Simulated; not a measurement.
# CsCrP2S7, r2SCAN: a self-consistent calculation at fixed positions

Program: an electronic-structure code (development build), plane waves with its own PAW datasets. The cell is a slab in vacuum. It was generated, and needn't be a real material.

## Input

Lengths are in Å, energies in eV and positions fractional. Keys for the starting density, mixing and convergence are left out.

```yaml
crystal:
  lattice:
    - [9.70857, 0.0, 0.0]
    - [0.030788, 6.500699, 0.0]
    - [0.0, 0.0, 15.646759]
  atoms:
    - { symbol: Cs, position: [0.634689, 0.174946, 0.212307] }
    - { symbol: Cr, position: [0.176795, 0.592029, 0.187705] }
    - { symbol: P, position: [0.438283, 0.70529, 0.088433] }
    - { symbol: P, position: [0.063148, 0.128461, 0.208955] }
    - { symbol: S, position: [0.411741, 0.723584, 0.213561] }
    - { symbol: S, position: [0.980254, 0.39181, 0.143483] }
    - { symbol: S, position: [0.271768, 0.540098, 0.042109] }
    - { symbol: S, position: [0.257538, 0.228443, 0.241678] }
    - { symbol: S, position: [0.617497, 0.558036, 0.04938] }
    - { symbol: S, position: [0.047172, 0.876682, 0.139728] }
    - { symbol: S, position: [0.434456, 0.015131, 0.044127] }
kpoints:
  mp_grid: { grid: [2, 3, 1], shift: [0.0, 0.5, 0.0] }
magnetization:
  spin_polarized: true
scf:
  occupations: { method: gaussian, width: 0.1753 }
hamiltonian:
  pseudopotentials: { kind: paw }
  xc: r2scan
basis:
  ecutwfc: 500
```

## Result

- Free energy: -16931.6353 eV per cell, -1539.2396 eV per atom (its zero depends on the PAW datasets)
- Energy extrapolated to zero smearing: -16931.6168 eV per cell
- Valence electrons: 75
- k-points at the start of the run: 4
- Spin: collinear
- Total spin moment of the cell: about 1.1 μB

Electrons near each atom are the smooth valence density's integral over a sphere (radii in Å: Cs 1.40, Cr 1.40, P 1.39, S 1.32). The spheres may overlap, only waves up to 11 Å⁻¹ are summed, and the values aren't ionic charges. The spin moments are the program's own, from other spheres that don't overlap.

| Atom | Electrons | Spin moment, μB |
|---|---|---|
| Cs 1 | 6.67 | 0.00 |
| Cr 2 | 13.08 | 2.83 |
| P 3 | 5.52 | 0.02 |
| P 4 | 5.12 | -0.12 |
| S 5 | 5.54 | -0.04 |
| S 6 | 5.33 | -0.12 |
| S 7 | 5.34 | -0.13 |
| S 8 | 5.36 | -0.12 |
| S 9 | 5.28 | -0.16 |
| S 10 | 5.51 | -0.12 |
| S 11 | 5.18 | -0.30 |

Long-wave Fourier components of the smooth valence density, as its integral over the cell times exp(-iG·r), in electrons:

| h k l | d, Å | Re | Im |
|---|---|---|---|
| 0 0 1 | 15.647 | 38.5 | -53.4 |
| 1 0 0 | 9.709 | -3.53 | -22.9 |
| 1 0 1 | 8.249 | -22.7 | -13.1 |
| 1 0 -1 | 8.249 | 12.5 | -7.24 |
| 0 0 2 | 7.823 | -16.2 | -40.3 |
| 0 1 0 | 6.501 | -10.8 | 4.57 |
| 1 0 2 | 6.092 | -21.5 | 5.21 |
| 1 0 -2 | 6.092 | 1.57 | 11.4 |
| 0 1 1 | 6.003 | -7.38 | 13.6 |
| 0 1 -1 | 6.003 | -8.55 | 0.66 |
| 1 1 0 | 5.413 | 5.68 | 4.85 |
| 1 -1 0 | 5.390 | -12.3 | 11.8 |
| 0 0 3 | 5.216 | -20.5 | 1.84 |
| 1 1 1 | 5.116 | 9.96 | -4.39 |

This state isn't known to be the ground state.
